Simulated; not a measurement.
# Ba2Zn2Sb2, r2SCAN: a self-consistent calculation at fixed positions

Program: an electronic-structure code (development build), plane waves with its own PAW datasets. The cell is a known structure type with other elements put in, at an estimated volume. It was generated, and needn't be a real material.

## Input

Lengths are in Å, energies in eV and positions fractional. Keys for the starting density, mixing and convergence are left out.

```yaml
crystal:
  lattice:
    - [4.524194, 0.0, 0.0]
    - [-2.262097, 3.918071, 0.0]
    - [0.0, 0.0, 10.463444]
  atoms:
    - { symbol: Ba, position: [0.0, 0.0, 0.0] }
    - { symbol: Ba, position: [0.0, 0.0, 0.5] }
    - { symbol: Zn, position: [0.3333, 0.6667, 0.75] }
    - { symbol: Zn, position: [0.6666, 0.3333, 0.25] }
    - { symbol: Sb, position: [0.3333, 0.6667, 0.25] }
    - { symbol: Sb, position: [0.6666, 0.3333, 0.75] }
kpoints:
  mp_grid: { grid: [5, 5, 2], shift: [0.0, 0.0, 0.5] }
magnetization:
  spin_polarized: false
scf:
  occupations: { method: fermi_dirac }
  lower_state_search: "off"
hamiltonian:
  pseudopotentials: { kind: paw }
  xc: r2scan
basis:
  ecutwfc: 500
```

## Result

- Free energy: -31583.2050 eV per cell, -5263.8675 eV per atom (its zero depends on the PAW datasets)
- Energy extrapolated to zero smearing: -31583.1521 eV per cell
- Valence electrons: 74
- k-points at the start of the run: 9
- Spin: not polarised

Electrons near each atom are the smooth valence density's integral over a sphere (radii in Å: Ba 1.40, Zn 1.40, Sb 1.40). The spheres may overlap, only waves up to 11 Å⁻¹ are summed, and the values aren't ionic charges.

| Atom | Electrons |
|---|---|
| Ba 1 | 7.37 |
| Ba 2 | 7.37 |
| Zn 3 | 11.29 |
| Zn 4 | 11.29 |
| Sb 5 | 13.25 |
| Sb 6 | 13.25 |

Long-wave Fourier components of the smooth valence density, as its integral over the cell times exp(-iG·r), in electrons:

| h k l | d, Å | Re | Im |
|---|---|---|---|
| 0 0 2 | 5.232 | -32.4 | 0.00 |
| 0 1 0 | 3.918 | -10.4 | 0.00 |
| 1 0 0 | 3.918 | -10.4 | -0.01 |
| 1 -1 0 | 3.918 | -10.4 | -0.01 |
| 0 1 1 | 3.669 | 1.79 | 0.00 |
| 0 1 -1 | 3.669 | -1.79 | 0.00 |
| 1 0 1 | 3.669 | -1.79 | 0.00 |
| 1 0 -1 | 3.669 | 1.79 | 0.00 |
| 1 -1 1 | 3.669 | 1.79 | 0.00 |
| 1 -1 -1 | 3.669 | -1.79 | 0.00 |
| 0 1 2 | 3.136 | 25.2 | 0.00 |
| 0 1 -2 | 3.136 | 25.2 | 0.00 |
| 1 0 2 | 3.136 | 25.2 | 0.01 |
| 1 0 -2 | 3.136 | 25.2 | 0.01 |

This state isn't known to be the ground state.
